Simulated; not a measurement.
# Pb2Cu6S4, r2SCAN: a self-consistent calculation at fixed positions

Program: an electronic-structure code (development build), plane waves with its own PAW datasets. The cell is a known structure type with other elements put in, then strained and with its atoms displaced. It was generated, and needn't be a real material.

## Input

Lengths are in Å, energies in eV and positions fractional. Keys for the starting density, mixing and convergence are left out.

```yaml
crystal:
  lattice:
    - [0.085759, 3.819263, 0.027848]
    - [7.338935, -1.74846, 0.186631]
    - [2.944115, 0.014149, -7.360886]
  atoms:
    - { symbol: Pb, position: [0.125322, 0.273465, 0.957188] }
    - { symbol: Pb, position: [0.90587, 0.74723, 0.054109] }
    - { symbol: Cu, position: [0.56457, 0.184956, 0.379262] }
    - { symbol: Cu, position: [0.379214, 0.813615, 0.636825] }
    - { symbol: Cu, position: [0.682786, 0.357216, 0.585043] }
    - { symbol: Cu, position: [0.351008, 0.624428, 0.447136] }
    - { symbol: Cu, position: [0.022707, 0.114653, 0.609222] }
    - { symbol: Cu, position: [0.960017, 0.868886, 0.409759] }
    - { symbol: S, position: [0.481688, 0.947518, 0.264297] }
    - { symbol: S, position: [0.541473, 0.055747, 0.764374] }
    - { symbol: S, position: [0.194664, 0.373544, 0.335114] }
    - { symbol: S, position: [0.796354, 0.603534, 0.669514] }
kpoints:
  mp_grid: { grid: [5, 3, 3], shift: [0.0, 0.5, 0.0] }
magnetization:
  spin_polarized: false
scf:
  occupations: { method: fermi_dirac, width: 0.0291 }
  lower_state_search: "off"
hamiltonian:
  pseudopotentials: { kind: paw }
  xc: r2scan
basis:
  ecutwfc: 500
```

## Result

- Free energy: -67253.1011 eV per cell, -5604.4251 eV per atom (its zero depends on the PAW datasets)
- Energy extrapolated to zero smearing: -67253.0936 eV per cell
- Valence electrons: 166
- k-points at the start of the run: 23
- Spin: not polarised

Electrons near each atom are the smooth valence density's integral over a sphere (radii in Å: Pb 1.40, Cu 1.40, S 1.32). The spheres may overlap, only waves up to 11 Å⁻¹ are summed, and the values aren't ionic charges.

| Atom | Electrons |
|---|---|
| Pb 1 | 11.81 |
| Pb 2 | 11.81 |
| Cu 3 | 18.98 |
| Cu 4 | 18.69 |
| Cu 5 | 19.03 |
| Cu 6 | 18.84 |
| Cu 7 | 19.04 |
| Cu 8 | 19.10 |
| S 9 | 5.60 |
| S 10 | 5.64 |
| S 11 | 5.51 |
| S 12 | 5.57 |

Long-wave Fourier components of the smooth valence density, as its integral over the cell times exp(-iG·r), in electrons:

| h k l | d, Å | Re | Im |
|---|---|---|---|
| 0 0 1 | 7.438 | -68.4 | 5.54 |
| 0 1 0 | 6.923 | 15.8 | -0.53 |
| 0 1 1 | 6.263 | -0.27 | -0.80 |
| 0 1 -1 | 4.369 | -12.5 | -0.72 |
| 0 1 2 | 3.884 | -7.59 | 3.14 |
| 1 0 0 | 3.723 | -1.94 | -2.06 |
| 0 0 2 | 3.719 | 32.7 | -4.83 |
| 0 2 1 | 3.660 | -1.22 | 3.82 |
| 1 -1 0 | 3.636 | -3.08 | -2.88 |
| 0 2 0 | 3.461 | -34.5 | 1.71 |
| 1 0 1 | 3.442 | 19.6 | 1.37 |
| 1 -1 -1 | 3.408 | 20.3 | 6.36 |
| 1 0 -1 | 3.227 | 16.4 | -2.37 |
| 1 -1 1 | 3.141 | 3.87 | -3.61 |

This state isn't known to be the ground state.
